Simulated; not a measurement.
# H3LiEu, revPBE: a self-consistent calculation at fixed positions

Program: an electronic-structure code (development build), plane waves with its own PAW datasets. The cell matches entry 1521435 of the Crystallography Open Database, at 0.976 times its volume per atom.

## Input

Lengths are in Å, energies in eV and positions fractional. Keys for the starting density, mixing and convergence are left out.

```yaml
crystal:
  lattice:
    - [3.757132, 0.0, 0.0]
    - [0.0, 3.757132, 0.0]
    - [0.0, 0.0, 3.757132]
  atoms:
    - { symbol: H, position: [0.5, 0.0, 0.0] }
    - { symbol: H, position: [0.0, 0.5, 0.0] }
    - { symbol: H, position: [0.0, 0.0, 0.5] }
    - { symbol: Li, position: [0.0, 0.0, 0.0] }
    - { symbol: Eu, position: [0.5, 0.5, 0.5] }
kpoints:
  mp_grid: { grid: [5, 5, 5], shift: [0.0, 0.0, 0.0] }
magnetization:
  spin_polarized: false
scf:
  occupations: { method: fermi_dirac }
  lower_state_search: "off"
hamiltonian:
  pseudopotentials: { kind: paw }
  xc: revpbe
basis:
  ecutwfc: 420
```

## Result

- Free energy: -9022.8249 eV per cell, -1804.5650 eV per atom (its zero depends on the PAW datasets)
- Energy extrapolated to zero smearing: -9022.4878 eV per cell
- Valence electrons: 23
- k-points at the start of the run: 10
- Spin: not polarised

Electrons near each atom are the smooth valence density's integral over a sphere (radii in Å: H 0.66, Li 1.40, Eu 1.40). The spheres may overlap, only waves up to 11 Å⁻¹ are summed, and the values aren't ionic charges.

| Atom | Electrons |
|---|---|
| H 1 | 0.65 |
| H 2 | 0.65 |
| H 3 | 0.65 |
| Li 4 | 3.17 |
| Eu 5 | 14.73 |

Long-wave Fourier components of the smooth valence density, as its integral over the cell times exp(-iG·r), in electrons:

| h k l | d, Å | Re | Im |
|---|---|---|---|
| 0 0 1 | 3.757 | -8.47 | 0.00 |
| 0 1 0 | 3.757 | -8.47 | 0.00 |
| 1 0 0 | 3.757 | -8.47 | 0.00 |
| 0 1 1 | 2.657 | 9.70 | 0.00 |
| 0 1 -1 | 2.657 | 9.70 | 0.00 |
| 1 0 1 | 2.657 | 9.70 | 0.00 |
| 1 0 -1 | 2.657 | 9.70 | 0.00 |
| 1 1 0 | 2.657 | 9.70 | 0.00 |
| 1 -1 0 | 2.657 | 9.70 | 0.00 |
| 1 1 1 | 2.169 | -6.81 | 0.00 |
| 1 1 -1 | 2.169 | -6.81 | 0.00 |
| 1 -1 1 | 2.169 | -6.81 | 0.00 |
| 1 -1 -1 | 2.169 | -6.81 | 0.00 |
| 0 0 2 | 1.879 | 8.08 | 0.00 |

This state isn't known to be the ground state.
